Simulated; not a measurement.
# ZnBr2, PBE: a self-consistent calculation at fixed positions

Program: an electronic-structure code (development build), plane waves with its own PAW datasets. The cell is a known structure type with other elements put in, then strained and with its atoms displaced. It was generated, and needn't be a real material.

## Input

Lengths are in Å, energies in eV and positions fractional. Keys for the starting density, mixing and convergence are left out.

```yaml
crystal:
  lattice:
    - [3.857423, -0.001901, 0.004289]
    - [-1.930358, 3.327395, -0.009404]
    - [0.007047, -0.013773, 6.318439]
  atoms:
    - { symbol: Zn, position: [0.000131, 0.949605, 0.03329] }
    - { symbol: Br, position: [0.411307, 0.65349, 0.240074] }
    - { symbol: Br, position: [0.637677, 0.269717, 0.763177] }
kpoints:
  mp_grid: { grid: [5, 5, 3], shift: [0.0, 0.0, 0.5] }
magnetization:
  spin_polarized: false
scf:
  occupations: { method: fermi_dirac }
  lower_state_search: "off"
hamiltonian:
  pseudopotentials: { kind: paw }
  xc: pbe
basis:
  ecutwfc: 420
```

## Result

- Free energy: -8887.6187 eV per cell, -2962.5396 eV per atom (its zero depends on the PAW datasets)
- Energy extrapolated to zero smearing: -8887.6187 eV per cell
- Valence electrons: 26
- k-points at the start of the run: 38
- Spin: not polarised

Electrons near each atom are the smooth valence density's integral over a sphere (radii in Å: Zn 1.40, Br 1.40). The spheres may overlap, only waves up to 11 Å⁻¹ are summed, and the values aren't ionic charges.

| Atom | Electrons |
|---|---|
| Zn 1 | 11.01 |
| Br 2 | 6.11 |
| Br 3 | 6.01 |

Long-wave Fourier components of the smooth valence density, as its integral over the cell times exp(-iG·r), in electrons:

| h k l | d, Å | Re | Im |
|---|---|---|---|
| 0 0 1 | 6.318 | 11.4 | -2.15 |
| 1 -1 0 | 3.338 | 6.25 | -1.87 |
| 1 0 0 | 3.336 | 3.66 | 0.81 |
| 0 1 0 | 3.326 | 6.02 | 2.16 |
| 0 0 2 | 3.159 | 1.72 | -3.38 |
| 1 -1 1 | 2.957 | 11.8 | -6.17 |
| 1 0 -1 | 2.950 | 11.3 | 1.25 |
| 1 0 1 | 2.950 | 4.22 | -1.07 |
| 0 1 -1 | 2.949 | 2.03 | 2.86 |
| 1 -1 -1 | 2.947 | 3.31 | 1.12 |
| 0 1 1 | 2.938 | 13.0 | 2.00 |
| 1 -1 2 | 2.299 | 6.55 | -5.39 |
| 0 1 -2 | 2.296 | 5.78 | 4.92 |
| 1 0 -2 | 2.294 | 8.89 | 2.61 |

This state isn't known to be the ground state.
